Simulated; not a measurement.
# GeAg2P4Ba, a composed functional: a self-consistent calculation at fixed positions

Program: an electronic-structure code (development build), plane waves with its own PAW datasets. The cell is a known structure type with other elements put in, at an estimated volume. It was generated, and needn't be a real material.

## Input

Lengths are in Å, energies in eV and positions fractional. Keys for the starting density, mixing and convergence are left out.

```yaml
crystal:
  lattice:
    - [-3.310383, 3.310383, 3.88684]
    - [3.310383, -3.310383, 3.88684]
    - [3.310383, 3.310383, -3.88684]
  atoms:
    - { symbol: Ge, position: [0.5, 0.5, 0.0] }
    - { symbol: Ag, position: [0.75, 0.25, 0.5] }
    - { symbol: Ag, position: [0.25, 0.75, 0.5] }
    - { symbol: P, position: [0.5323, 0.5323, 0.3766] }
    - { symbol: P, position: [0.4677, 0.8443, 0.0] }
    - { symbol: P, position: [0.1557, 0.1557, 0.6234] }
    - { symbol: P, position: [0.8443, 0.4677, 0.0] }
    - { symbol: Ba, position: [0.0, 0.0, 0.0] }
kpoints:
  mp_grid: { grid: [4, 4, 4], shift: [0.5, 0.5, 0.5] }
magnetization:
  spin_polarized: false
scf:
  occupations: { method: fermi_dirac, width: 0.0478 }
  lower_state_search: "off"
hamiltonian:
  pseudopotentials: { kind: paw }
  xc:
    exchange: { pbe: { weight: 1.0, kappa: 1.02, mu: 0.1091 } }
    correlation: lyp
basis:
  ecutwfc: 420
```

## Result

- Free energy: -28015.3331 eV per cell, -3501.9166 eV per atom (its zero depends on the PAW datasets)
- Energy extrapolated to zero smearing: -28015.3099 eV per cell
- Valence electrons: 82
- k-points at the start of the run: 11
- Spin: not polarised

Electrons near each atom are the smooth valence density's integral over a sphere (radii in Å: Ge 1.40, Ag 1.40, P 1.39, Ba 1.40). The spheres may overlap, only waves up to 11 Å⁻¹ are summed, and the values aren't ionic charges.

| Atom | Electrons |
|---|---|
| Ge 1 | 13.96 |
| Ag 2 | 18.15 |
| Ag 3 | 18.15 |
| P 4 | 4.64 |
| P 5 | 4.64 |
| P 6 | 4.64 |
| P 7 | 4.64 |
| Ba 8 | 7.45 |

Long-wave Fourier components of the smooth valence density, as its integral over the cell times exp(-iG·r), in electrons:

| h k l | d, Å | Re | Im |
|---|---|---|---|
| 0 1 0 | 5.040 | -8.35 | 0.00 |
| 0 1 -1 | 5.040 | -8.35 | 0.00 |
| 1 0 0 | 5.040 | -8.35 | 0.00 |
| 1 0 -1 | 5.040 | -8.35 | 0.00 |
| 0 0 1 | 4.682 | -11.9 | 0.00 |
| 1 -1 0 | 4.682 | -11.9 | 0.00 |
| 1 1 -1 | 3.887 | -17.4 | 0.00 |
| 1 -1 -1 | 3.310 | 34.9 | 0.00 |
| 1 -1 1 | 3.310 | 34.9 | 0.00 |
| 0 2 -1 | 2.990 | 37.7 | 5.67 |
| 1 1 0 | 2.990 | 37.7 | -5.67 |
| 1 1 -2 | 2.990 | 37.7 | -5.67 |
| 2 0 -1 | 2.990 | 37.7 | 5.67 |
| 0 1 1 | 2.767 | -5.50 | 3.17 |

This state isn't known to be the ground state.
